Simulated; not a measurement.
# TeK2Cl6, PBEsol: a self-consistent calculation at fixed positions

Program: an electronic-structure code (development build), plane waves with its own PAW datasets. The cell is a known structure type with other elements put in, then strained and with its atoms displaced. It was generated, and needn't be a real material.

## Input

Lengths are in Å, energies in eV and positions fractional. Keys for the starting density, mixing and convergence are left out.

```yaml
crystal:
  lattice:
    - [-0.088439, 5.028621, 4.919591]
    - [5.042603, -0.028376, 4.859528]
    - [5.057515, 4.98347, -0.043288]
  atoms:
    - { symbol: Te, position: [0.012055, 0.029452, 0.954848] }
    - { symbol: K, position: [0.25474, 0.223134, 0.27202] }
    - { symbol: K, position: [0.734822, 0.758708, 0.693211] }
    - { symbol: Cl, position: [0.700763, 0.240352, 0.284222] }
    - { symbol: Cl, position: [0.25044, 0.769191, 0.240401] }
    - { symbol: Cl, position: [0.23287, 0.747847, 0.748805] }
    - { symbol: Cl, position: [0.746148, 0.271479, 0.756637] }
    - { symbol: Cl, position: [0.251452, 0.247066, 0.739522] }
    - { symbol: Cl, position: [0.78099, 0.75691, 0.199137] }
kpoints:
  mp_grid: { grid: [3, 3, 3], shift: [0.5, 0.0, 0.0] }
magnetization:
  spin_polarized: false
scf:
  occupations: { method: fermi_dirac }
  lower_state_search: "off"
hamiltonian:
  pseudopotentials: { kind: paw }
  xc: pbesol
basis:
  ecutwfc: 420
```

## Result

- Free energy: -16308.6536 eV per cell, -1812.0726 eV per atom (its zero depends on the PAW datasets)
- Energy extrapolated to zero smearing: -16308.6536 eV per cell
- Valence electrons: 76
- k-points at the start of the run: 14
- Spin: not polarised

Electrons near each atom are the smooth valence density's integral over a sphere (radii in Å: Te 1.40, K 1.40, Cl 1.28). The spheres may overlap, only waves up to 11 Å⁻¹ are summed, and the values aren't ionic charges.

| Atom | Electrons |
|---|---|
| Te 1 | 14.11 |
| K 2 | 7.79 |
| K 3 | 7.79 |
| Cl 4 | 6.15 |
| Cl 5 | 6.17 |
| Cl 6 | 6.18 |
| Cl 7 | 6.25 |
| Cl 8 | 6.31 |
| Cl 9 | 6.22 |

Long-wave Fourier components of the smooth valence density, as its integral over the cell times exp(-iG·r), in electrons:

| h k l | d, Å | Re | Im |
|---|---|---|---|
| 1 0 0 | 5.855 | 12.1 | -1.27 |
| 0 0 1 | 5.787 | 9.91 | 3.40 |
| 0 1 0 | 5.762 | 15.2 | -2.18 |
| 1 1 1 | 5.720 | 16.7 | 0.75 |
| 0 1 1 | 5.093 | 9.76 | 0.38 |
| 1 0 1 | 5.020 | 10.2 | 2.66 |
| 1 1 0 | 4.910 | 9.01 | -1.84 |
| 1 -1 0 | 3.601 | 13.3 | -2.61 |
| 1 0 -1 | 3.572 | 13.6 | -4.74 |
| 1 1 2 | 3.550 | 10.9 | 9.11 |
| 2 1 1 | 3.516 | 12.0 | 5.91 |
| 0 1 -1 | 3.505 | 11.6 | -1.17 |
| 1 2 1 | 3.499 | 12.5 | -2.87 |
| 1 -1 -1 | 3.088 | 10.7 | -1.64 |

This state isn't known to be the ground state.
